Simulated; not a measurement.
# HgF6C4, r2SCAN: a self-consistent calculation at fixed positions

Program: an electronic-structure code (development build), plane waves with its own PAW datasets. The cell is a crystal's, with a point defect. It was generated, and needn't be a real material.

## Input

Lengths are in Å, energies in eV and positions fractional. Keys for the starting density, mixing and convergence are left out.

```yaml
crystal:
  lattice:
    - [4.861778, -0.024457, -0.092518]
    - [-1.686345, 5.415728, 0.049445]
    - [-2.167523, -2.278019, 5.832938]
  atoms:
    - { symbol: Hg, position: [0.997657, 0.005966, 0.000725] }
    - { symbol: F, position: [0.206566, 0.136767, 0.809053] }
    - { symbol: C, position: [0.787247, 0.872282, 0.193636] }
    - { symbol: C, position: [0.392443, 0.013606, 0.745156] }
    - { symbol: F, position: [0.612023, 0.983775, 0.253932] }
    - { symbol: C, position: [0.194472, 0.321088, 0.736393] }
    - { symbol: C, position: [0.801969, 0.680318, 0.261676] }
    - { symbol: F, position: [0.34077, 0.414875, 0.620472] }
    - { symbol: F, position: [0.670929, 0.588342, 0.380616] }
    - { symbol: F, position: [0.028609, 0.459329, 0.781168] }
    - { symbol: F, position: [0.980876, 0.545309, 0.222781] }
kpoints:
  mp_grid: { grid: [4, 4, 3], shift: [0.5, 0.0, 0.5] }
magnetization:
  spin_polarized: false
scf:
  occupations: { method: gaussian, width: 0.024 }
  lower_state_search: "off"
hamiltonian:
  pseudopotentials: { kind: paw }
  xc: r2scan
basis:
  ecutwfc: 500
```

## Result

- Free energy: -19669.1998 eV per cell, -1788.1091 eV per atom (its zero depends on the PAW datasets)
- Energy extrapolated to zero smearing: -19669.1979 eV per cell
- Valence electrons: 78
- k-points at the start of the run: 24
- Spin: not polarised

Electrons near each atom are the smooth valence density's integral over a sphere (radii in Å: Hg 1.40, F 0.96, C 1.06). The spheres may overlap, only waves up to 11 Å⁻¹ are summed, and the values aren't ionic charges.

| Atom | Electrons |
|---|---|
| Hg 1 | 18.73 |
| F 2 | 7.17 |
| C 3 | 5.07 |
| C 4 | 3.77 |
| F 5 | 6.89 |
| C 6 | 5.98 |
| C 7 | 5.63 |
| F 8 | 6.87 |
| F 9 | 6.93 |
| F 10 | 6.84 |
| F 11 | 6.84 |

Long-wave Fourier components of the smooth valence density, as its integral over the cell times exp(-iG·r), in electrons:

| h k l | d, Å | Re | Im |
|---|---|---|---|
| 0 0 1 | 5.798 | 12.8 | -0.38 |
| 0 1 0 | 5.035 | 6.78 | -2.14 |
| 0 1 -1 | 4.756 | 3.53 | 0.08 |
| 1 0 -1 | 4.429 | -5.03 | -3.60 |
| 1 -1 0 | 4.161 | 19.9 | 2.02 |
| 1 0 0 | 4.161 | 18.2 | -0.56 |
| 1 -1 -1 | 3.629 | 9.74 | -3.72 |
| 0 1 1 | 3.259 | 37.2 | -2.89 |
| 1 -1 1 | 3.177 | 4.24 | 4.98 |
| 1 0 -2 | 3.106 | 10.2 | -0.38 |
| 1 1 -1 | 3.088 | 6.20 | -2.51 |
| 0 1 -2 | 3.036 | 13.6 | -0.48 |
| 0 0 2 | 2.899 | -13.7 | 2.17 |
| 1 0 1 | 2.839 | 40.8 | 1.64 |

This state isn't known to be the ground state.
